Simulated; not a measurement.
# NaF11Zr2Ga, PBE: a self-consistent calculation at fixed positions

Program: an electronic-structure code (development build), plane waves with its own PAW datasets. The cell is a known structure type with other elements put in, then strained and with its atoms displaced. It was generated, and needn't be a real material.

## Input

Lengths are in Å, energies in eV and positions fractional. Keys for the starting density, mixing and convergence are left out.

```yaml
crystal:
  lattice:
    - [5.972148, -2.065197, 5.089881]
    - [-0.895921, 5.709791, -0.021696]
    - [-2.166974, -1.960781, 5.018809]
  atoms:
    - { symbol: Na, position: [0.99126, 0.024617, 0.0229] }
    - { symbol: F, position: [0.346205, 0.718733, 0.259423] }
    - { symbol: F, position: [0.656801, 0.235152, 0.73239] }
    - { symbol: F, position: [0.493508, 0.50992, 0.500103] }
    - { symbol: F, position: [0.730998, 0.206857, 0.231063] }
    - { symbol: F, position: [0.299931, 0.815847, 0.781532] }
    - { symbol: Zr, position: [0.219185, 0.491852, 0.515958] }
    - { symbol: Zr, position: [0.760543, 0.463105, 0.534948] }
    - { symbol: Ga, position: [0.493492, 0.002176, 0.984984] }
    - { symbol: F, position: [0.98788, 0.327088, 0.373586] }
    - { symbol: F, position: [0.994565, 0.675587, 0.664925] }
    - { symbol: F, position: [0.320681, 0.195757, 0.162263] }
    - { symbol: F, position: [0.696873, 0.783458, 0.808262] }
    - { symbol: F, position: [0.126354, 0.275394, 0.752743] }
    - { symbol: F, position: [0.894824, 0.765536, 0.251643] }
kpoints:
  mp_grid: { grid: [3, 4, 4], shift: [0.5, 0.5, 0.0] }
magnetization:
  spin_polarized: false
scf:
  occupations: { method: fermi_dirac }
  lower_state_search: "off"
hamiltonian:
  pseudopotentials: { kind: paw }
  xc: pbe
basis:
  ecutwfc: 420
```

## Result

- Free energy: -22544.9123 eV per cell, -1502.9942 eV per atom (its zero depends on the PAW datasets)
- Energy extrapolated to zero smearing: -22544.8615 eV per cell
- Valence electrons: 123
- k-points at the start of the run: 24
- Spin: not polarised

Electrons near each atom are the smooth valence density's integral over a sphere (radii in Å: Na 1.40, F 0.96, Zr 1.40, Ga 1.40). The spheres may overlap, only waves up to 11 Å⁻¹ are summed, and the values aren't ionic charges.

| Atom | Electrons |
|---|---|
| Na 1 | 8.48 |
| F 2 | 6.71 |
| F 3 | 6.87 |
| F 4 | 6.70 |
| F 5 | 6.72 |
| F 6 | 6.71 |
| Zr 7 | 10.27 |
| Zr 8 | 10.61 |
| Ga 9 | 11.89 |
| F 10 | 6.79 |
| F 11 | 6.74 |
| F 12 | 6.69 |
| F 13 | 6.68 |
| F 14 | 6.77 |
| F 15 | 6.67 |

Long-wave Fourier components of the smooth valence density, as its integral over the cell times exp(-iG·r), in electrons:

| h k l | d, Å | Re | Im |
|---|---|---|---|
| 1 0 0 | 7.241 | 0.39 | 0.63 |
| 0 0 1 | 5.353 | -6.36 | 3.81 |
| 0 1 0 | 5.295 | -4.24 | -3.13 |
| 1 -1 0 | 5.057 | -11.2 | 2.77 |
| 1 0 1 | 5.033 | -9.70 | -4.09 |
| 1 -1 1 | 4.592 | 3.20 | -4.95 |
| 0 1 -1 | 4.135 | 50.1 | 3.55 |
| 1 0 -1 | 3.822 | -6.98 | 0.23 |
| 1 1 0 | 3.770 | -2.42 | -0.23 |
| 2 -1 1 | 3.663 | 1.70 | 7.93 |
| 2 0 0 | 3.621 | -0.75 | 4.77 |
| 2 -1 0 | 3.521 | 31.0 | 0.77 |
| 2 0 1 | 3.488 | 36.7 | 0.36 |
| 0 1 1 | 3.478 | 34.8 | -1.21 |

This state isn't known to be the ground state.
